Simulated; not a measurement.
# CNd3Sb, PBE +U: a self-consistent calculation at fixed positions

Program: an electronic-structure code (development build), plane waves with its own PAW datasets. The cell is a known structure type with other elements put in, at an estimated volume. It was generated, and needn't be a real material.

## Input

Lengths are in Å, energies in eV and positions fractional. Keys for the starting density, mixing and convergence are left out.

```yaml
crystal:
  lattice:
    - [5.06368117, 0.0, 0.0]
    - [0.0, 5.06368117, 0.0]
    - [0.0, 0.0, 5.06368117]
  atoms:
    - { symbol: C, position: [0.5, 0.5, 0.5] }
    - { symbol: Nd, position: [0.5, 0.5, 0.0], spin: 3.0 }
    - { symbol: Nd, position: [0.0, 0.5, 0.5], spin: 3.0 }
    - { symbol: Nd, position: [0.5, 0.0, 0.5], spin: 3.0 }
    - { symbol: Sb, position: [0.0, 0.0, 0.0] }
kpoints:
  mp_grid: { grid: [4, 4, 4], shift: [0.0, 0.0, 0.0] }
magnetization:
  spin_polarized: true
scf:
  occupations: { method: cold, width: 0.1618 }
hamiltonian:
  pseudopotentials: { kind: paw }
  xc: pbe
  hubbard:
    projectors: all-electron-ortho-atomic
    sites: [{ species: Nd, l: f, u_eff: 5.83 }]
basis:
  ecutwfc: 420
```

## Result

- Free energy: -28729.0304 eV per cell, -5745.8061 eV per atom (its zero depends on the PAW datasets)
- Energy extrapolated to zero smearing: -28729.0271 eV per cell
- Valence electrons: 61
- k-points at the start of the run: 36 (the crystal's symmetry wasn't imposed)
- Spin: collinear
- Total spin moment of the cell: about 9.4 μB

Electrons near each atom are the smooth valence density's integral over a sphere (radii in Å: C 1.06, Nd 1.40, Sb 1.40). The spheres may overlap, only waves up to 11 Å⁻¹ are summed, and the values aren't ionic charges. The spin moments are the program's own, from other spheres that don't overlap.

| Atom | Electrons | Spin moment, μB |
|---|---|---|
| C 1 | 3.69 | -0.16 |
| Nd 2 | 11.54 | 2.97 |
| Nd 3 | 11.54 | 2.97 |
| Nd 4 | 11.54 | 2.97 |
| Sb 5 | 13.09 | -0.07 |

Long-wave Fourier components of the smooth valence density, as its integral over the cell times exp(-iG·r), in electrons:

| h k l | d, Å | Re | Im |
|---|---|---|---|
| 0 0 1 | 5.064 | -1.64 | 0.00 |
| 0 1 0 | 5.064 | -1.64 | 0.00 |
| 1 0 0 | 5.064 | -1.64 | 0.00 |
| 0 1 1 | 3.581 | 5.25 | 0.00 |
| 0 1 -1 | 3.581 | 5.25 | 0.00 |
| 1 0 1 | 3.581 | 5.25 | 0.00 |
| 1 0 -1 | 3.581 | 5.25 | 0.00 |
| 1 1 0 | 3.581 | 5.25 | 0.00 |
| 1 -1 0 | 3.581 | 5.24 | 0.00 |
| 1 1 1 | 2.924 | 25.1 | 0.00 |
| 1 1 -1 | 2.924 | 25.1 | 0.00 |
| 1 -1 1 | 2.924 | 25.1 | 0.00 |
| 1 -1 -1 | 2.924 | 25.1 | 0.00 |
| 0 0 2 | 2.532 | 24.7 | 0.00 |

This state isn't known to be the ground state. An open f shell has many self-consistent states, and a run often ends in a higher one.
